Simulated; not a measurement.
# Ca3NP, BLYP: a self-consistent calculation at fixed positions

Program: an electronic-structure code (development build), plane waves with its own PAW datasets. The cell matches entry 1527232 of the Crystallography Open Database, at 1.040 times its volume per atom.

## Input

Lengths are in Å, energies in eV and positions fractional. Keys for the starting density, mixing and convergence are left out.

```yaml
crystal:
  lattice:
    - [4.791605, 0.0, 0.0]
    - [0.0, 4.791605, 0.0]
    - [0.0, 0.0, 4.791605]
  atoms:
    - { symbol: Ca, position: [0.0, 0.5, 0.5] }
    - { symbol: Ca, position: [0.5, 0.0, 0.5] }
    - { symbol: Ca, position: [0.5, 0.5, 0.0] }
    - { symbol: "N", position: [0.5, 0.5, 0.5] }
    - { symbol: P, position: [0.0, 0.0, 0.0] }
kpoints:
  mp_grid: { grid: [4, 4, 4], shift: [0.5, 0.5, 0.5] }
magnetization:
  spin_polarized: false
scf:
  occupations: { method: fermi_dirac }
  lower_state_search: "off"
hamiltonian:
  pseudopotentials: { kind: paw }
  xc: blyp
basis:
  ecutwfc: 420
```

## Result

- Free energy: -6618.8050 eV per cell, -1323.7610 eV per atom (its zero depends on the PAW datasets)
- Energy extrapolated to zero smearing: -6618.8049 eV per cell
- Valence electrons: 40
- k-points at the start of the run: 4
- Spin: not polarised

Electrons near each atom are the smooth valence density's integral over a sphere (radii in Å: Ca 1.40, N 1.02, P 1.39). The spheres may overlap, only waves up to 11 Å⁻¹ are summed, and the values aren't ionic charges.

| Atom | Electrons |
|---|---|
| Ca 1 | 8.55 |
| Ca 2 | 8.55 |
| Ca 3 | 8.55 |
| N 4 | 4.83 |
| P 5 | 4.31 |

Long-wave Fourier components of the smooth valence density, as its integral over the cell times exp(-iG·r), in electrons:

| h k l | d, Å | Re | Im |
|---|---|---|---|
| 0 0 1 | 4.792 | -8.64 | 0.00 |
| 0 1 0 | 4.792 | -8.64 | 0.00 |
| 1 0 0 | 4.792 | -8.64 | 0.00 |
| 0 1 1 | 3.388 | 0.21 | 0.00 |
| 0 1 -1 | 3.388 | 0.21 | 0.00 |
| 1 0 1 | 3.388 | 0.21 | 0.00 |
| 1 0 -1 | 3.388 | 0.21 | 0.00 |
| 1 1 0 | 3.388 | 0.21 | 0.00 |
| 1 -1 0 | 3.388 | 0.21 | 0.00 |
| 1 1 1 | 2.766 | 13.9 | 0.00 |
| 1 1 -1 | 2.766 | 13.9 | 0.00 |
| 1 -1 1 | 2.766 | 13.9 | 0.00 |
| 1 -1 -1 | 2.766 | 13.9 | 0.00 |
| 0 0 2 | 2.396 | 17.3 | 0.00 |

This state isn't known to be the ground state.
